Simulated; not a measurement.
# TlCd2Se2, Hartree-Fock: a self-consistent calculation at fixed positions

Program: an electronic-structure code (development build), plane waves with its own PAW datasets. The cell is a known structure type with other elements put in, at an estimated volume. It was generated, and needn't be a real material.

## Input

Lengths are in Å, energies in eV and positions fractional. Keys for the starting density, mixing and convergence are left out.

```yaml
crystal:
  lattice:
    - [0.0, 4.182141, 0.0]
    - [4.182141, 0.0, 0.0]
    - [2.091071, 2.091071, -7.406911]
  atoms:
    - { symbol: Tl, position: [0.0, 0.0, 0.0] }
    - { symbol: Cd, position: [0.75, 0.25, 0.5] }
    - { symbol: Cd, position: [0.25, 0.75, 0.5] }
    - { symbol: Se, position: [0.36, 0.36, 0.28] }
    - { symbol: Se, position: [0.64, 0.64, 0.72] }
kpoints:
  mp_grid: { grid: [3, 3, 2], shift: [0, 0, 0] }
magnetization:
  spin_polarized: false
scf:
  occupations: { method: gaussian, width: 0.0206 }
hamiltonian:
  pseudopotentials: { kind: paw }
  xc: hf
basis:
  ecutwfc: 420
```

## Result

The hybrid ran on the mesh above. Its free energy and density were then corrected to a 5×5×3 mesh, by adding the change that a PBE run showed between the two meshes.

- Free energy: -38564.6466 eV per cell, -7712.9293 eV per atom (its zero depends on the PAW datasets)
- Valence electrons: 85
- k-points at the start of the run: 8
- Spin: not polarised

Electrons near each atom are the smooth valence density's integral over a sphere (radii in Å: Tl 1.40, Cd 1.40, Se 1.40). The spheres may overlap, only waves up to 11 Å⁻¹ are summed, and the values aren't ionic charges.

| Atom | Electrons |
|---|---|
| Tl 1 | 11.10 |
| Cd 2 | 18.87 |
| Cd 3 | 18.87 |
| Se 4 | 15.15 |
| Se 5 | 15.15 |

Long-wave Fourier components of the smooth valence density, as its integral over the cell times exp(-iG·r), in electrons:

| h k l | d, Å | Re | Im |
|---|---|---|---|
| 0 0 1 | 7.407 | -31.0 | 0.00 |
| 0 1 1 | 4.025 | -7.44 | 0.00 |
| 1 0 1 | 4.025 | -7.44 | 0.00 |
| 0 1 0 | 4.025 | -7.45 | 0.00 |
| 1 0 0 | 4.025 | -7.45 | 0.00 |
| 0 0 2 | 3.704 | 15.8 | 0.00 |
| 0 1 2 | 3.191 | 27.3 | 0.00 |
| 1 0 2 | 3.191 | 27.3 | 0.00 |
| 0 1 -1 | 3.191 | 27.3 | 0.00 |
| 1 0 -1 | 3.191 | 27.3 | 0.00 |
| 1 -1 0 | 2.957 | 1.72 | 0.00 |
| 1 1 1 | 2.957 | 1.69 | 0.00 |
| 1 1 0 | 2.746 | 27.8 | 0.00 |
| 1 1 2 | 2.746 | 27.7 | 0.00 |

This state isn't known to be the ground state.
